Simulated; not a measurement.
# Ni2Cl4, PBE with spin-orbit coupling: a self-consistent calculation at fixed positions

Program: an electronic-structure code (development build), plane waves with its own PAW datasets. The cell matches entry 5910127 of the Crystallography Open Database, at 1.041 times its volume per atom.

## Input

Lengths are in Å, energies in eV and positions fractional. Keys for the starting density, mixing and convergence are left out.

```yaml
crystal:
  lattice:
    - [1.037944, -3.437846, 0.0]
    - [6.212321, 0.0, 0.0]
    - [5.203077, -0.304708, 6.071536]
  atoms:
    - { symbol: Ni, position: [0.0, 0.0, 0.0], spin: 2, spin_axis: [-0.88808, -0.41986, 0.18716] }
    - { symbol: Ni, position: [0.5, 0.5, 0.5], spin: 2, spin_axis: [-0.88808, -0.41986, 0.18716] }
    - { symbol: Cl, position: [0.125, 0.125, 0.625] }
    - { symbol: Cl, position: [0.625, 0.625, 0.125] }
    - { symbol: Cl, position: [0.375, 0.375, 0.875] }
    - { symbol: Cl, position: [0.875, 0.875, 0.375] }
kpoints:
  mp_grid: { grid: [5, 4, 3], shift: [0.5, 0.5, 0.5] }
magnetization:
  noncollinear: true
  spin_orbit: true
scf:
  occupations: { method: fermi_dirac }
hamiltonian:
  pseudopotentials: { kind: paw_fr }
  xc: pbe
basis:
  ecutwfc: 420
```

## Result

- Free energy: -16001.3163 eV per cell, -2666.8861 eV per atom (its zero depends on the PAW datasets)
- Energy extrapolated to zero smearing: -16001.3145 eV per cell
- Valence electrons: 64
- k-points at the start of the run: 30
- Spin: spinor wavefunctions
- Total spin moment of the cell: about (-3.5, -1.7, 0.8) μB

Electrons near each atom are the smooth valence density's integral over a sphere (radii in Å: Ni 1.38, Cl 1.28). The spheres may overlap, only waves up to 11 Å⁻¹ are summed, and the values aren't ionic charges. The spin moments are the program's own, under a smooth weight round each atom that overlaps its neighbours', so an atom can show some of a neighbour's spin and they needn't add up to the total.

| Atom | Electrons | Spin moment (x, y, z), μB |
|---|---|---|
| Ni 1 | 17.00 | -1.30, -0.61, 0.27 |
| Ni 2 | 17.00 | -1.30, -0.61, 0.27 |
| Cl 3 | 6.16 | -0.18, -0.08, 0.04 |
| Cl 4 | 6.16 | -0.18, -0.08, 0.04 |
| Cl 5 | 6.16 | -0.18, -0.08, 0.04 |
| Cl 6 | 6.16 | -0.18, -0.08, 0.04 |

Long-wave Fourier components of the smooth valence density, as the integral over the cell of the density times exp(-iG·r), in electrons:

| h k l | d, Å | Re | Im |
|---|---|---|---|
| 0 1 1 | 5.859 | 32.7 | 0.00 |
| 1 0 1 | 3.055 | 27.1 | 0.00 |
| 1 1 0 | 3.055 | 27.1 | 0.00 |
| 0 0 2 | 3.036 | 27.0 | 0.00 |
| 0 2 2 | 2.930 | 13.2 | 0.00 |
| 1 0 -1 | 2.926 | 13.2 | 0.00 |
| 1 1 2 | 2.926 | 13.2 | 0.00 |
| 0 1 -1 | 2.906 | 13.2 | 0.00 |
| 1 -1 0 | 2.534 | 35.1 | 0.00 |
| 1 2 1 | 2.534 | 35.1 | 0.00 |
| 0 1 3 | 2.525 | 34.9 | 0.00 |
| 1 -1 -2 | 2.327 | 23.3 | 0.00 |
| 1 2 3 | 2.327 | 23.3 | 0.00 |
| 0 2 0 | 2.315 | 23.2 | 0.00 |

This state isn't known to be the ground state.
